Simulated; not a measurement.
# Br4PdZr2, PBE: a self-consistent calculation at fixed positions

Program: an electronic-structure code (development build), plane waves with its own PAW datasets. The cell is a known structure type with other elements put in, at an estimated volume. It was generated, and needn't be a real material.

## Input

Lengths are in Å, energies in eV and positions fractional. Keys for the starting density, mixing and convergence are left out.

```yaml
crystal:
  lattice:
    - [7.023462, 0.0, 0.0]
    - [0.0, 7.023462, 0.0]
    - [0.0, 0.0, 4.084775]
  atoms:
    - { symbol: Br, position: [0.23323, 0.23323, 0.0] }
    - { symbol: Br, position: [0.76677, 0.23323, 0.0] }
    - { symbol: Br, position: [0.76677, 0.76677, 0.0] }
    - { symbol: Br, position: [0.23323, 0.76677, 0.0] }
    - { symbol: Pd, position: [0.0, 0.0, 0.0] }
    - { symbol: Zr, position: [0.5, 0.0, 0.5] }
    - { symbol: Zr, position: [0.0, 0.5, 0.5] }
kpoints:
  mp_grid: { grid: [3, 3, 5], shift: [0.0, 0.0, 0.0] }
magnetization:
  spin_polarized: false
scf:
  occupations: { method: fermi_dirac }
  lower_state_search: "off"
hamiltonian:
  pseudopotentials: { kind: paw }
  xc: pbe
basis:
  ecutwfc: 420
```

## Result

- Free energy: -26471.5174 eV per cell, -3781.6453 eV per atom (its zero depends on the PAW datasets)
- Energy extrapolated to zero smearing: -26471.2685 eV per cell
- Valence electrons: 70
- k-points at the start of the run: 9
- Spin: not polarised

Electrons near each atom are the smooth valence density's integral over a sphere (radii in Å: Br 1.40, Pd 1.40, Zr 1.40). The spheres may overlap, only waves up to 11 Å⁻¹ are summed, and the values aren't ionic charges.

| Atom | Electrons |
|---|---|
| Br 1 | 6.20 |
| Br 2 | 6.20 |
| Br 3 | 6.20 |
| Br 4 | 6.20 |
| Pd 5 | 17.80 |
| Zr 6 | 9.76 |
| Zr 7 | 9.76 |

Long-wave Fourier components of the smooth valence density, as its integral over the cell times exp(-iG·r), in electrons:

| h k l | d, Å | Re | Im |
|---|---|---|---|
| 0 1 0 | 7.024 | 19.0 | 0.00 |
| 1 0 0 | 7.024 | 19.0 | 0.00 |
| 1 1 0 | 4.966 | -2.14 | 0.00 |
| 1 -1 0 | 4.966 | -2.14 | 0.00 |
| 0 0 1 | 4.085 | 15.7 | 0.00 |
| 0 1 1 | 3.531 | 14.5 | 0.00 |
| 0 1 -1 | 3.531 | 14.5 | 0.00 |
| 1 0 1 | 3.531 | 14.5 | 0.00 |
| 1 0 -1 | 3.531 | 14.5 | 0.00 |
| 0 2 0 | 3.512 | 12.8 | 0.00 |
| 2 0 0 | 3.512 | 12.8 | 0.00 |
| 1 1 1 | 3.155 | 24.5 | 0.00 |
| 1 1 -1 | 3.155 | 24.5 | 0.00 |
| 1 -1 1 | 3.155 | 24.5 | 0.00 |

This state isn't known to be the ground state.
